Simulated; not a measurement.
# Ba2LaVO5N, a composed functional: a self-consistent calculation at fixed positions

Program: an electronic-structure code (development build), plane waves with its own PAW datasets. The cell is a crystal's, with a point defect. It was generated, and needn't be a real material.

## Input

Lengths are in Å, energies in eV and positions fractional. Keys for the starting density, mixing and convergence are left out.

```yaml
crystal:
  lattice:
    - [1.800648, 2.953359, 4.908434]
    - [1.686506, -3.013541, 4.986049]
    - [3.487702, 0.12878, -4.947379]
  atoms:
    - { symbol: Ba, position: [0.27076, 0.249112, 0.751044] }
    - { symbol: Ba, position: [0.738748, 0.754068, 0.241861] }
    - { symbol: La, position: [0.994068, 0.996445, 0.001817] }
    - { symbol: V, position: [0.503328, 0.501094, 0.501462] }
    - { symbol: O, position: [0.285497, 0.277463, 0.357794] }
    - { symbol: O, position: [0.723394, 0.718188, 0.645003] }
    - { symbol: O, position: [0.282236, 0.738015, 0.724144] }
    - { symbol: O, position: [0.251768, 0.71915, 0.269122] }
    - { symbol: O, position: [0.728451, 0.242092, 0.262054] }
    - { symbol: "N", position: [0.760777, 0.283387, 0.752393] }
kpoints:
  mp_grid: { grid: [4, 4, 4], shift: [0.0, 0.5, 0.0] }
magnetization:
  spin_polarized: false
scf:
  occupations: { method: fermi_dirac, width: 0.0376 }
  lower_state_search: "off"
hamiltonian:
  pseudopotentials: { kind: paw }
  xc:
    exchange: { pbe: { weight: 1.0, kappa: 0.545, mu: 0.2647 } }
    correlation: lyp
total_charge: -1
basis:
  ecutwfc: 420
```

## Result

- Free energy: -24386.1093 eV per cell, -2438.6109 eV per atom (its zero depends on the PAW datasets)
- Energy extrapolated to zero smearing: -24386.1093 eV per cell
- Valence electrons: 80
- k-points at the start of the run: 32
- Spin: not polarised

Electrons near each atom are the smooth valence density's integral over a sphere (radii in Å: Ba 1.40, La 1.40, V 1.40, O 0.95, N 1.02). The spheres may overlap, only waves up to 11 Å⁻¹ are summed, and the values aren't ionic charges.

| Atom | Electrons |
|---|---|
| Ba 1 | 7.43 |
| Ba 2 | 7.43 |
| La 3 | 8.58 |
| V 4 | 13.37 |
| O 5 | 5.70 |
| O 6 | 5.71 |
| O 7 | 5.73 |
| O 8 | 5.70 |
| O 9 | 5.75 |
| N 10 | 4.80 |

Long-wave Fourier components of the smooth valence density, as its integral over the cell times exp(-iG·r), in electrons:

| h k l | d, Å | Re | Im |
|---|---|---|---|
| 1 1 -1 | 4.946 | -5.27 | 1.54 |
| 0 0 1 | 4.930 | -11.7 | -0.90 |
| 1 0 0 | 4.928 | -8.28 | -0.30 |
| 0 1 0 | 4.854 | -7.28 | 1.11 |
| 0 1 -1 | 4.340 | 15.9 | 0.21 |
| 1 1 0 | 4.275 | 15.4 | 0.77 |
| 1 0 -1 | 4.158 | 14.2 | 1.72 |
| 1 0 1 | 3.060 | 14.6 | 1.01 |
| 1 2 -1 | 3.032 | 11.8 | -0.52 |
| 1 1 -2 | 3.025 | 8.45 | -0.81 |
| 2 1 -1 | 3.001 | 9.41 | 0.36 |
| 1 -1 0 | 2.981 | 11.2 | 0.70 |
| 0 1 1 | 2.961 | 11.9 | -1.47 |
| 0 1 -2 | 2.617 | -11.6 | -0.84 |

This state isn't known to be the ground state.
